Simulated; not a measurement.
# Hg4Eu4Pb4, PBE +U: a self-consistent calculation at fixed positions

Program: an electronic-structure code (development build), plane waves with its own PAW datasets. The cell is a known structure type with other elements put in, at an estimated volume. It was generated, and needn't be a real material.

## Input

Lengths are in Å, energies in eV and positions fractional. Keys for the starting density, mixing and convergence are left out.

```yaml
crystal:
  lattice:
    - [5.073423, 0.0, 7.61375147]
    - [-2.536711, 4.39371463, 0.0]
    - [5.073423, 0.0, -7.61375147]
  atoms:
    - { symbol: Hg, position: [0.29165, 0.6667, 0.04165] }
    - { symbol: Hg, position: [0.79165, 0.6667, 0.54165] }
    - { symbol: Hg, position: [0.2083, 0.3333, 0.4583] }
    - { symbol: Hg, position: [0.7083, 0.3333, 0.9583] }
    - { symbol: Eu, position: [0.0, 0.0, 0.0], spin: 7.0 }
    - { symbol: Eu, position: [0.5, 0.0, 0.5], spin: 7.0 }
    - { symbol: Eu, position: [0.25, 0.0, 0.75], spin: 7.0 }
    - { symbol: Eu, position: [0.75, 0.0, 0.25], spin: 7.0 }
    - { symbol: Pb, position: [0.04165, 0.6667, 0.29165] }
    - { symbol: Pb, position: [0.54165, 0.6667, 0.79165] }
    - { symbol: Pb, position: [0.4583, 0.3333, 0.2083] }
    - { symbol: Pb, position: [0.9583, 0.3333, 0.7083] }
kpoints:
  mp_grid: { grid: [3, 4, 3], shift: [0.5, 0.0, 0.5] }
magnetization:
  spin_polarized: true
scf:
  occupations: { method: fermi_dirac, width: 0.0306 }
hamiltonian:
  pseudopotentials: { kind: paw }
  xc: pbe
  hubbard:
    projectors: all-electron-ortho-atomic
    sites: [{ species: Eu, l: f, u_eff: 3.07 }]
basis:
  ecutwfc: 420
```

## Result

- Free energy: -137949.5682 eV per cell, -11495.7974 eV per atom (its zero depends on the PAW datasets)
- Energy extrapolated to zero smearing: -137949.5589 eV per cell
- Valence electrons: 204
- k-points at the start of the run: 14
- Spin: collinear

Electrons near each atom are the smooth valence density's integral over a sphere (radii in Å: Hg 1.40, Eu 1.40, Pb 1.40). The spheres may overlap, only waves up to 11 Å⁻¹ are summed, and the values aren't ionic charges. The spin moments are the program's own, from other spheres that don't overlap.

| Atom | Electrons | Spin moment, μB |
|---|---|---|
| Hg 1 | 18.63 | 0.00 |
| Hg 2 | 18.63 | 0.00 |
| Hg 3 | 18.63 | 0.00 |
| Hg 4 | 18.63 | 0.00 |
| Eu 5 | 14.84 | 6.98 |
| Eu 6 | 14.84 | 6.98 |
| Eu 7 | 14.84 | 6.98 |
| Eu 8 | 14.84 | 6.98 |
| Pb 9 | 12.13 | 0.00 |
| Pb 10 | 12.13 | 0.00 |
| Pb 11 | 12.13 | 0.00 |
| Pb 12 | 12.13 | 0.00 |

Long-wave Fourier components of the smooth valence density, as the integral over the cell of the density times exp(-iG·r), in electrons:

| h k l | d, Å | Re | Im |
|---|---|---|---|
| 0 1 0 | 4.394 | -1.71 | 0.00 |
| 1 0 1 | 4.394 | -1.75 | -0.02 |
| 1 -1 1 | 4.394 | -1.74 | -0.02 |
| 2 0 -2 | 3.807 | -49.3 | 0.00 |
| 1 1 -1 | 3.805 | 19.0 | 0.00 |
| 1 -1 -1 | 3.805 | -19.0 | 0.00 |
| 0 0 2 | 3.805 | 18.9 | 0.01 |
| 2 0 0 | 3.805 | -18.9 | -0.01 |
| 0 1 -2 | 3.805 | -19.0 | 0.01 |
| 2 -1 0 | 3.805 | 19.0 | 0.01 |
| 2 1 -2 | 2.877 | 75.9 | 0.00 |
| 2 -1 -2 | 2.877 | 75.9 | 0.00 |
| 1 0 -3 | 2.877 | 75.9 | -0.01 |
| 3 0 -1 | 2.877 | 75.9 | 0.01 |

This state isn't known to be the ground state.
